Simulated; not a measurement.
# B2Eu2Se4K4, PBE: a self-consistent calculation at fixed positions

Program: an electronic-structure code (development build), plane waves with its own PAW datasets. The cell is a known structure type with other elements put in, at an estimated volume. It was generated, and needn't be a real material.

## Input

Lengths are in Å, energies in eV and positions fractional. Keys for the starting density, mixing and convergence are left out.

```yaml
crystal:
  lattice:
    - [0.0, 5.313021, 0.0]
    - [6.669763, -2.656511, 0.0]
    - [-0.06772, 2.656511, -11.013759]
  atoms:
    - { symbol: B, position: [0.5, 0.0, 0.0] }
    - { symbol: Eu, position: [0.29713, 0.46063, 0.86637] }
    - { symbol: Eu, position: [0.70287, 0.53937, 0.13363] }
    - { symbol: Se, position: [0.46684, 0.30779, 0.37411] }
    - { symbol: Se, position: [0.53316, 0.69221, 0.62589] }
    - { symbol: K, position: [0.01732, 0.8547, 0.82006] }
    - { symbol: K, position: [0.98268, 0.1453, 0.17994] }
    - { symbol: B, position: [0.5, 0.5, 0.5] }
    - { symbol: Se, position: [0.33593, 0.76023, 0.08837] }
    - { symbol: Se, position: [0.66407, 0.23977, 0.91163] }
    - { symbol: K, position: [0.17723, 0.7629, 0.40844] }
    - { symbol: K, position: [0.82277, 0.2371, 0.59156] }
kpoints:
  mp_grid: { grid: [4, 3, 2], shift: [0.0, 0.5, 0.5] }
magnetization:
  spin_polarized: false
scf:
  occupations: { method: fermi_dirac }
  lower_state_search: "off"
hamiltonian:
  pseudopotentials: { kind: paw }
  xc: pbe
basis:
  ecutwfc: 420
```

## Result

- Free energy: -45861.4412 eV per cell, -3821.7868 eV per atom (its zero depends on the PAW datasets)
- Energy extrapolated to zero smearing: -45860.4467 eV per cell
- Valence electrons: 140
- k-points at the start of the run: 12
- Spin: not polarised

Electrons near each atom are the smooth valence density's integral over a sphere (radii in Å: B 1.15, Eu 1.40, Se 1.40, K 1.40). The spheres may overlap, only waves up to 11 Å⁻¹ are summed, and the values aren't ionic charges.

| Atom | Electrons |
|---|---|
| B 1 | 2.97 |
| Eu 2 | 14.80 |
| Eu 3 | 14.80 |
| Se 4 | 15.18 |
| Se 5 | 15.18 |
| K 6 | 7.85 |
| K 7 | 7.85 |
| B 8 | 2.95 |
| Se 9 | 15.23 |
| Se 10 | 15.23 |
| K 11 | 7.81 |
| K 12 | 7.81 |

Long-wave Fourier components of the smooth valence density, as its integral over the cell times exp(-iG·r), in electrons:

| h k l | d, Å | Re | Im |
|---|---|---|---|
| 0 0 1 | 11.014 | 19.1 | 0.00 |
| 0 1 0 | 6.670 | -26.5 | 0.00 |
| 0 1 -1 | 5.721 | -0.51 | 0.00 |
| 0 1 1 | 5.690 | -3.29 | 0.00 |
| 0 0 2 | 5.507 | 10.7 | 0.00 |
| 1 0 0 | 4.819 | -33.1 | 0.00 |
| 1 -1 1 | 4.819 | -33.1 | 0.00 |
| 1 0 1 | 4.814 | -0.47 | 0.00 |
| 1 -1 0 | 4.814 | -0.47 | 0.00 |
| 0 1 -2 | 4.259 | -35.2 | 0.00 |
| 0 1 2 | 4.234 | 32.7 | 0.00 |
| 1 0 -1 | 4.101 | 5.53 | 0.00 |
| 1 -1 2 | 4.101 | 5.53 | 0.00 |
| 1 0 2 | 4.092 | 5.37 | 0.00 |

This state isn't known to be the ground state.
